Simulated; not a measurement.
# Cs2Tm2Cd2Se6, a composed functional: a self-consistent calculation at fixed positions

Program: an electronic-structure code (development build), plane waves with its own PAW datasets. The cell is a known structure type with other elements put in, then strained and with its atoms displaced. It was generated, and needn't be a real material.

## Input

Lengths are in Å, energies in eV and positions fractional. Keys for the starting density, mixing and convergence are left out.

```yaml
crystal:
  lattice:
    - [4.307042, -0.011497, -0.016067]
    - [2.17522, -8.204608, -0.049823]
    - [0.042163, -0.058104, -11.415079]
  atoms:
    - { symbol: Cs, position: [0.265424, 0.495436, 0.231423] }
    - { symbol: Cs, position: [0.76413, 0.475412, 0.75358] }
    - { symbol: Tm, position: [0.981114, 0.02647, 0.493635] }
    - { symbol: Tm, position: [0.019721, 0.005573, 0.988894] }
    - { symbol: Cd, position: [0.414899, 0.10376, 0.761865] }
    - { symbol: Cd, position: [0.525666, 0.914294, 0.243582] }
    - { symbol: Se, position: [0.367659, 0.239146, 0.542592] }
    - { symbol: Se, position: [0.596491, 0.772893, 0.042164] }
    - { symbol: Se, position: [0.650614, 0.746376, 0.454426] }
    - { symbol: Se, position: [0.404297, 0.236207, 0.956095] }
    - { symbol: Se, position: [0.100831, 0.896104, 0.73222] }
    - { symbol: Se, position: [0.91879, 0.121842, 0.249257] }
kpoints:
  mp_grid: { grid: [4, 3, 2], shift: [0.5, 0.5, 0.5] }
magnetization:
  spin_polarized: false
scf:
  occupations: { method: fermi_dirac, width: 0.0505 }
  lower_state_search: "off"
hamiltonian:
  pseudopotentials: { kind: paw }
  xc: { exchange: { pbe: 0.62, rpbe: 0.38 }, correlation: pbe }
basis:
  ecutwfc: 420
```

## Result

- Free energy: -86537.7777 eV per cell, -7211.4815 eV per atom (its zero depends on the PAW datasets)
- Energy extrapolated to zero smearing: -86537.5949 eV per cell
- Valence electrons: 200
- k-points at the start of the run: 12
- Spin: not polarised

Electrons near each atom are the smooth valence density's integral over a sphere (radii in Å: Cs 1.40, Tm 1.40, Cd 1.40, Se 1.40). The spheres may overlap, only waves up to 11 Å⁻¹ are summed, and the values aren't ionic charges.

| Atom | Electrons |
|---|---|
| Cs 1 | 6.70 |
| Cs 2 | 6.70 |
| Tm 3 | 20.74 |
| Tm 4 | 20.75 |
| Cd 5 | 18.85 |
| Cd 6 | 18.73 |
| Se 7 | 15.01 |
| Se 8 | 15.03 |
| Se 9 | 14.86 |
| Se 10 | 15.07 |
| Se 11 | 15.02 |
| Se 12 | 15.01 |

Long-wave Fourier components of the smooth valence density, as its integral over the cell times exp(-iG·r), in electrons:

| h k l | d, Å | Re | Im |
|---|---|---|---|
| 0 0 1 | 11.414 | 1.68 | 0.44 |
| 0 1 0 | 8.198 | 85.8 | -8.75 |
| 0 1 1 | 6.691 | 20.3 | 1.84 |
| 0 1 -1 | 6.627 | -15.5 | 0.51 |
| 0 0 2 | 5.707 | 13.3 | 1.85 |
| 0 1 2 | 4.707 | 7.80 | 2.38 |
| 0 1 -2 | 4.662 | -0.05 | -2.62 |
| 1 1 0 | 4.171 | -5.79 | -10.0 |
| 1 0 0 | 4.160 | -9.16 | -6.04 |
| 0 2 0 | 4.099 | 9.45 | -8.16 |
| 1 1 1 | 3.930 | -11.2 | -1.34 |
| 1 0 1 | 3.914 | 16.9 | -2.97 |
| 1 1 -1 | 3.905 | 11.0 | -1.70 |
| 1 0 -1 | 3.903 | -31.9 | -7.26 |

This state isn't known to be the ground state.
